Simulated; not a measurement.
# Mo4Se8Ga, r2SCAN: a self-consistent calculation at fixed positions

Program: an electronic-structure code (development build), plane waves with its own PAW datasets. The cell matches entry 4003973 of the Crystallography Open Database, at 1.036 times its volume per atom.

## Input

Lengths are in Å, energies in eV and positions fractional. Keys for the starting density, mixing and convergence are left out.

```yaml
crystal:
  lattice:
    - [3.65216399, 2.1085796, 5.88284592]
    - [-3.65216399, 2.1085796, 5.88284592]
    - [0.0, -4.21715919, 5.88284592]
  atoms:
    - { symbol: Mo, position: [0.4017, 0.4017, 0.4017] }
    - { symbol: Mo, position: [0.3974, 0.8058, 0.3974] }
    - { symbol: Mo, position: [0.3974, 0.3974, 0.8058] }
    - { symbol: Mo, position: [0.8058, 0.3974, 0.3974] }
    - { symbol: Se, position: [0.6351, 0.6351, 0.6351] }
    - { symbol: Se, position: [0.6393, 0.0898, 0.6393] }
    - { symbol: Se, position: [0.6393, 0.6393, 0.0898] }
    - { symbol: Se, position: [0.0898, 0.6393, 0.6393] }
    - { symbol: Se, position: [0.1365, 0.1365, 0.1365] }
    - { symbol: Se, position: [0.1378, 0.5911, 0.1378] }
    - { symbol: Se, position: [0.1378, 0.1378, 0.5911] }
    - { symbol: Se, position: [0.5911, 0.1378, 0.1378] }
    - { symbol: Ga, position: [0.0, 0.0, 0.0] }
kpoints:
  mp_grid: { grid: [3, 3, 3], shift: [0.5, 0.5, 0.5] }
magnetization:
  spin_polarized: false
scf:
  occupations: { method: gaussian, width: 0.1259 }
  lower_state_search: "off"
hamiltonian:
  pseudopotentials: { kind: paw }
  xc: r2scan
basis:
  ecutwfc: 500
```

## Result

- Free energy: -67494.6088 eV per cell, -5191.8930 eV per atom (its zero depends on the PAW datasets)
- Energy extrapolated to zero smearing: -67494.5690 eV per cell
- Valence electrons: 197
- k-points at the start of the run: 6
- Spin: not polarised

Electrons near each atom are the smooth valence density's integral over a sphere (radii in Å: Mo 1.40, Se 1.40, Ga 1.40). The spheres may overlap, only waves up to 11 Å⁻¹ are summed, and the values aren't ionic charges.

| Atom | Electrons |
|---|---|
| Mo 1 | 12.67 |
| Mo 2 | 12.69 |
| Mo 3 | 12.69 |
| Mo 4 | 12.69 |
| Se 5 | 15.25 |
| Se 6 | 15.24 |
| Se 7 | 15.24 |
| Se 8 | 15.24 |
| Se 9 | 15.17 |
| Se 10 | 15.15 |
| Se 11 | 15.15 |
| Se 12 | 15.15 |
| Ga 13 | 12.16 |

Long-wave Fourier components of the smooth valence density, as its integral over the cell times exp(-iG·r), in electrons:

| h k l | d, Å | Re | Im |
|---|---|---|---|
| 0 1 0 | 5.955 | -12.8 | -9.70 |
| 1 0 0 | 5.955 | -12.8 | -9.70 |
| 0 0 1 | 5.955 | -12.8 | -9.70 |
| 1 1 1 | 5.883 | -14.3 | 10.1 |
| 1 0 1 | 5.141 | 8.84 | 0.07 |
| 1 1 0 | 5.141 | 8.84 | 0.07 |
| 0 1 1 | 5.141 | 8.84 | 0.07 |
| 0 1 -1 | 3.652 | 15.0 | 0.00 |
| 1 0 -1 | 3.652 | 15.0 | 0.00 |
| 1 -1 0 | 3.652 | 15.0 | 0.00 |
| 1 2 1 | 3.619 | 15.1 | -0.83 |
| 2 1 1 | 3.619 | 15.1 | -0.83 |
| 1 1 2 | 3.619 | 15.1 | -0.83 |
| 1 1 -1 | 3.113 | 15.8 | 10.9 |

This state isn't known to be the ground state.
